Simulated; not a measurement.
# Os2Hf2, PBEsol with spin-orbit coupling: a self-consistent calculation at fixed positions

Program: an electronic-structure code (development build), plane waves with its own PAW datasets. The cell is strained, with displaced atoms. It was generated, and needn't be a real material.

## Input

Lengths are in Å, energies in eV and positions fractional. Keys for the starting density, mixing and convergence are left out.

```yaml
crystal:
  lattice:
    - [3.191426, 0.071329, -3.139833]
    - [0.029305, 3.105182, -0.042023]
    - [3.216547, -0.012718, 3.164954]
  atoms:
    - { symbol: Os, position: [0.996011, 0.507667, 0.521037], spin: 2, spin_axis: [0.7128, -0.00282, 0.70136] }
    - { symbol: Os, position: [0.501819, 0.51907, 0.996935], spin: 2, spin_axis: [0.7128, -0.00282, 0.70136] }
    - { symbol: Hf, position: [0.008798, 0.006581, 0.997843] }
    - { symbol: Hf, position: [0.490778, 0.007965, 0.504174] }
kpoints:
  mp_grid: { grid: [4, 6, 4], shift: [0.0, 0.0, 0.0] }
magnetization:
  noncollinear: true
  spin_orbit: true
scf:
  occupations: { method: methfessel_paxton, width: 0.1109 }
hamiltonian:
  pseudopotentials: { kind: paw_fr }
  xc: pbesol
basis:
  ecutwfc: 420
```

## Result

- Free energy: -53794.1857 eV per cell, -13448.5464 eV per atom (its zero depends on the PAW datasets)
- Energy extrapolated to zero smearing: -53794.1855 eV per cell
- Valence electrons: 84
- k-points at the start of the run: 96
- Spin: spinor wavefunctions, with every site's spin moment under 0.01 μB

Electrons near each atom are the smooth valence density's integral over a sphere (radii in Å: Os 1.40, Hf 1.40). The spheres may overlap, only waves up to 11 Å⁻¹ are summed, and the values aren't ionic charges.

| Atom | Electrons |
|---|---|
| Os 1 | 15.15 |
| Os 2 | 15.14 |
| Hf 3 | 24.54 |
| Hf 4 | 24.52 |

Long-wave Fourier components of the smooth valence density, as its integral over the cell times exp(-iG·r), in electrons:

| h k l | d, Å | Re | Im |
|---|---|---|---|
| 0 0 1 | 4.512 | 0.11 | 2.73 |
| 1 0 0 | 4.475 | 0.00 | -1.97 |
| 1 0 1 | 3.204 | 17.0 | 0.79 |
| 1 0 -1 | 3.151 | 16.9 | -0.94 |
| 0 1 0 | 3.104 | 16.9 | -0.04 |
| 1 1 0 | 2.590 | -0.14 | -2.46 |
| 0 1 -1 | 2.565 | 0.03 | 1.21 |
| 0 1 1 | 2.550 | -0.04 | 0.17 |
| 1 -1 0 | 2.513 | 0.06 | -1.59 |
| 0 0 2 | 2.256 | 39.8 | -1.75 |
| 1 1 1 | 2.250 | 39.8 | -3.06 |
| 1 1 -1 | 2.242 | 39.6 | -1.29 |
| 2 0 0 | 2.237 | 39.5 | 0.24 |
| 1 -1 1 | 2.209 | 38.9 | 1.51 |

This state isn't known to be the ground state.
